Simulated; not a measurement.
# Bi4Pt6S4, a composed functional: a self-consistent calculation at fixed positions

Program: an electronic-structure code (development build), plane waves with its own PAW datasets. The cell matches entry 7128637 of the Crystallography Open Database, at 1.020 times its volume per atom.

## Input

Lengths are in Å, energies in eV and positions fractional. Keys for the starting density, mixing and convergence are left out.

```yaml
crystal:
  lattice:
    - [-4.234146, 4.234146, 4.234146]
    - [4.234146, -4.234146, 4.234146]
    - [4.234146, 4.234146, -4.234146]
  atoms:
    - { symbol: Bi, position: [0.5, 0.0, 0.4864] }
    - { symbol: Bi, position: [0.0136, 0.0136, 0.0136] }
    - { symbol: Bi, position: [0.0, 0.4864, 0.5] }
    - { symbol: Bi, position: [0.4864, 0.5, 0.0] }
    - { symbol: Pt, position: [0.25, 0.5367, 0.2867] }
    - { symbol: Pt, position: [0.75, 0.9633, 0.2133] }
    - { symbol: Pt, position: [0.2867, 0.25, 0.5367] }
    - { symbol: Pt, position: [0.2133, 0.75, 0.9633] }
    - { symbol: Pt, position: [0.5367, 0.2867, 0.25] }
    - { symbol: Pt, position: [0.9633, 0.2133, 0.75] }
    - { symbol: S, position: [0.9484, 0.5, 0.0] }
    - { symbol: S, position: [0.0, 0.9484, 0.5] }
    - { symbol: S, position: [0.5516, 0.5516, 0.5516] }
    - { symbol: S, position: [0.5, 0.0, 0.9484] }
kpoints:
  mp_grid: { grid: [3, 3, 3], shift: [0.5, 0.5, 0.5] }
magnetization:
  spin_polarized: false
scf:
  occupations: { method: gaussian, width: 0.013 }
  lower_state_search: "off"
hamiltonian:
  pseudopotentials: { kind: paw }
  xc: { exchange: { b88: 0.2, pbe: 0.8 }, correlation: lda }
basis:
  ecutwfc: 420
```

## Result

- Free energy: -129431.2402 eV per cell, -9245.0886 eV per atom (its zero depends on the PAW datasets)
- Energy extrapolated to zero smearing: -129431.2386 eV per cell
- Valence electrons: 192
- k-points at the start of the run: 4
- Spin: not polarised

Electrons near each atom are the smooth valence density's integral over a sphere (radii in Å: Bi 1.40, Pt 1.40, S 1.32). The spheres may overlap, only waves up to 11 Å⁻¹ are summed, and the values aren't ionic charges.

| Atom | Electrons |
|---|---|
| Bi 1 | 12.80 |
| Bi 2 | 12.80 |
| Bi 3 | 12.80 |
| Bi 4 | 12.80 |
| Pt 5 | 17.14 |
| Pt 6 | 17.14 |
| Pt 7 | 17.14 |
| Pt 8 | 17.14 |
| Pt 9 | 17.14 |
| Pt 10 | 17.14 |
| S 11 | 5.56 |
| S 12 | 5.56 |
| S 13 | 5.56 |
| S 14 | 5.56 |

Long-wave Fourier components of the smooth valence density, as its integral over the cell times exp(-iG·r), in electrons:

| h k l | d, Å | Re | Im |
|---|---|---|---|
| 0 0 1 | 5.988 | 0.00 | -22.4 |
| 0 1 0 | 5.988 | 0.00 | -22.4 |
| 0 1 -1 | 5.988 | 0.00 | 22.4 |
| 1 0 0 | 5.988 | 0.00 | -22.4 |
| 1 0 -1 | 5.988 | 0.00 | -22.4 |
| 1 -1 0 | 5.988 | 0.00 | 22.4 |
| 1 1 -1 | 4.234 | 2.06 | 0.00 |
| 1 -1 1 | 4.234 | 2.06 | 0.00 |
| 1 -1 -1 | 4.234 | 2.06 | 0.00 |
| 0 2 -1 | 3.457 | -10.2 | 26.0 |
| 1 1 0 | 3.457 | 10.2 | 26.0 |
| 1 1 -2 | 3.457 | -10.2 | -26.0 |
| 2 0 -1 | 3.457 | 10.2 | -26.0 |
| 2 -1 0 | 3.457 | -10.2 | 26.0 |

This state isn't known to be the ground state.
